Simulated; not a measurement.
# Co2N4C2, r2SCAN with spin-orbit coupling: a self-consistent calculation at fixed positions

Program: an electronic-structure code (development build), plane waves with its own PAW datasets. The cell is a known structure type with other elements put in, at an estimated volume. It was generated, and needn't be a real material.

## Input

Lengths are in Å, energies in eV and positions fractional. Keys for the starting density, mixing and convergence are left out.

```yaml
crystal:
  lattice:
    - [1.640646, 2.841681, 0.0]
    - [-1.640646, 2.841681, 0.0]
    - [0.0, 0.0, 9.436435]
  atoms:
    - { symbol: Co, position: [0.0, 0.0, 0.5], spin: 3, spin_axis: [0.0, 0.0, 1.0] }
    - { symbol: Co, position: [0.0, 0.0, 0.0], spin: -3, spin_axis: [0.0, 0.0, 1.0] }
    - { symbol: "N", position: [0.6667, 0.6666, 0.3795] }
    - { symbol: "N", position: [0.3334, 0.3333, 0.8795] }
    - { symbol: "N", position: [0.6667, 0.6666, 0.1205] }
    - { symbol: "N", position: [0.3333, 0.3333, 0.6205] }
    - { symbol: C, position: [0.6667, 0.6666, 0.25] }
    - { symbol: C, position: [0.3334, 0.3333, 0.75] }
kpoints:
  mp_grid: { grid: [6, 6, 2], shift: [0.0, 0.0, 0.0] }
magnetization:
  noncollinear: true
  spin_orbit: true
scf:
  occupations: { method: fermi_dirac, width: 0.1498 }
hamiltonian:
  pseudopotentials: { kind: paw_fr }
  xc: r2scan
basis:
  ecutwfc: 500
```

## Result

- Free energy: -12301.8603 eV per cell, -1537.7325 eV per atom (its zero depends on the PAW datasets)
- Energy extrapolated to zero smearing: -12301.8490 eV per cell
- Valence electrons: 62
- k-points at the start of the run: 72
- Spin: spinor wavefunctions
- Total spin moment of the cell: about (0.0, 0.0, 0.0) μB

Electrons near each atom are the smooth valence density's integral over a sphere (radii in Å: Co 1.39, N 1.02, C 1.06). The spheres may overlap, only waves up to 11 Å⁻¹ are summed, and the values aren't ionic charges. The spin moments are the program's own, under a smooth weight round each atom that overlaps its neighbours', so an atom can show some of a neighbour's spin and they needn't add up to the total.

| Atom | Electrons | Spin moment (x, y, z), μB |
|---|---|---|
| Co 1 | 16.13 | 0.00, 0.00, 2.47 |
| Co 2 | 16.13 | 0.00, 0.00, -2.47 |
| N 3 | 5.40 | 0.00, 0.00, 0.13 |
| N 4 | 5.40 | 0.00, 0.00, -0.13 |
| N 5 | 5.40 | 0.00, 0.00, -0.13 |
| N 6 | 5.40 | 0.00, 0.00, 0.13 |
| C 7 | 5.27 | 0.00, 0.00, 0.00 |
| C 8 | 5.27 | 0.00, 0.00, 0.00 |

Long-wave Fourier components of the smooth valence density, as the integral over the cell of the density times exp(-iG·r), in electrons:

| h k l | d, Å | Re | Im |
|---|---|---|---|
| 0 0 2 | 4.718 | 24.3 | 0.00 |
| 0 1 0 | 2.842 | 15.6 | 0.00 |
| 1 0 0 | 2.842 | 15.7 | 0.00 |
| 1 1 0 | 2.842 | 15.7 | 0.00 |
| 0 1 1 | 2.721 | 10.8 | 0.00 |
| 0 1 -1 | 2.721 | -10.8 | 0.00 |
| 1 0 1 | 2.721 | 10.8 | 0.00 |
| 1 0 -1 | 2.721 | -10.8 | 0.00 |
| 1 1 1 | 2.721 | -10.8 | 0.00 |
| 1 1 -1 | 2.721 | 10.8 | 0.00 |
| 0 1 2 | 2.434 | 23.5 | 0.00 |
| 0 1 -2 | 2.434 | 23.5 | 0.00 |
| 1 0 2 | 2.434 | 23.5 | 0.00 |
| 1 0 -2 | 2.434 | 23.5 | 0.00 |

This state isn't known to be the ground state.
